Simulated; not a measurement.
# Cl4V2, PBEsol: a self-consistent calculation at fixed positions

Program: an electronic-structure code (development build), plane waves with its own PAW datasets. The cell is a known structure type with other elements put in, at an estimated volume. It was generated, and needn't be a real material.

## Input

Lengths are in Å, energies in eV and positions fractional. Keys for the starting density, mixing and convergence are left out.

```yaml
crystal:
  lattice:
    - [0.0, 5.35239693, 0.0]
    - [5.35239693, 0.0, 0.0]
    - [2.67619847, 2.67619847, -5.12136492]
  atoms:
    - { symbol: Cl, position: [0.375, 0.375, 0.75] }
    - { symbol: Cl, position: [0.625, 0.125, 0.25] }
    - { symbol: Cl, position: [0.875, 0.875, 0.75] }
    - { symbol: Cl, position: [0.125, 0.625, 0.25] }
    - { symbol: V, position: [0.0, 0.0, 0.0] }
    - { symbol: V, position: [0.75, 0.25, 0.5] }
kpoints:
  mp_grid: { grid: [4, 4, 4], shift: [0.0, 0.0, 0.5] }
magnetization:
  spin_polarized: false
scf:
  occupations: { method: fermi_dirac }
  lower_state_search: "off"
hamiltonian:
  pseudopotentials: { kind: paw }
  xc: pbesol
basis:
  ecutwfc: 420
```

## Result

- Free energy: -10017.3055 eV per cell, -1669.5509 eV per atom (its zero depends on the PAW datasets)
- Energy extrapolated to zero smearing: -10017.1118 eV per cell
- Valence electrons: 54
- k-points at the start of the run: 11
- Spin: not polarised

Electrons near each atom are the smooth valence density's integral over a sphere (radii in Å: Cl 1.28, V 1.40). The spheres may overlap, only waves up to 11 Å⁻¹ are summed, and the values aren't ionic charges.

| Atom | Electrons |
|---|---|
| Cl 1 | 6.28 |
| Cl 2 | 6.28 |
| Cl 3 | 6.28 |
| Cl 4 | 6.28 |
| V 5 | 12.29 |
| V 6 | 12.29 |

Long-wave Fourier components of the smooth valence density, as the integral over the cell of the density times exp(-iG·r), in electrons:

| h k l | d, Å | Re | Im |
|---|---|---|---|
| 0 1 0 | 4.744 | 10.5 | -10.5 |
| 0 1 1 | 4.744 | 10.5 | 10.5 |
| 1 0 0 | 4.744 | 10.5 | 10.5 |
| 1 0 1 | 4.744 | 10.5 | -10.5 |
| 1 1 0 | 3.044 | 16.8 | 14.2 |
| 1 1 2 | 3.044 | 16.8 | -14.2 |
| 1 -1 1 | 3.044 | 16.8 | 14.2 |
| 1 -1 -1 | 3.044 | 16.8 | -14.2 |
| 0 1 2 | 2.878 | 8.04 | -8.04 |
| 0 1 -1 | 2.878 | 8.04 | 8.04 |
| 1 0 2 | 2.878 | 8.04 | 8.04 |
| 1 0 -1 | 2.878 | 8.04 | -8.04 |
| 0 2 1 | 2.676 | 3.76 | 0.00 |
| 2 0 1 | 2.676 | 3.76 | 0.00 |

This state isn't known to be the ground state.
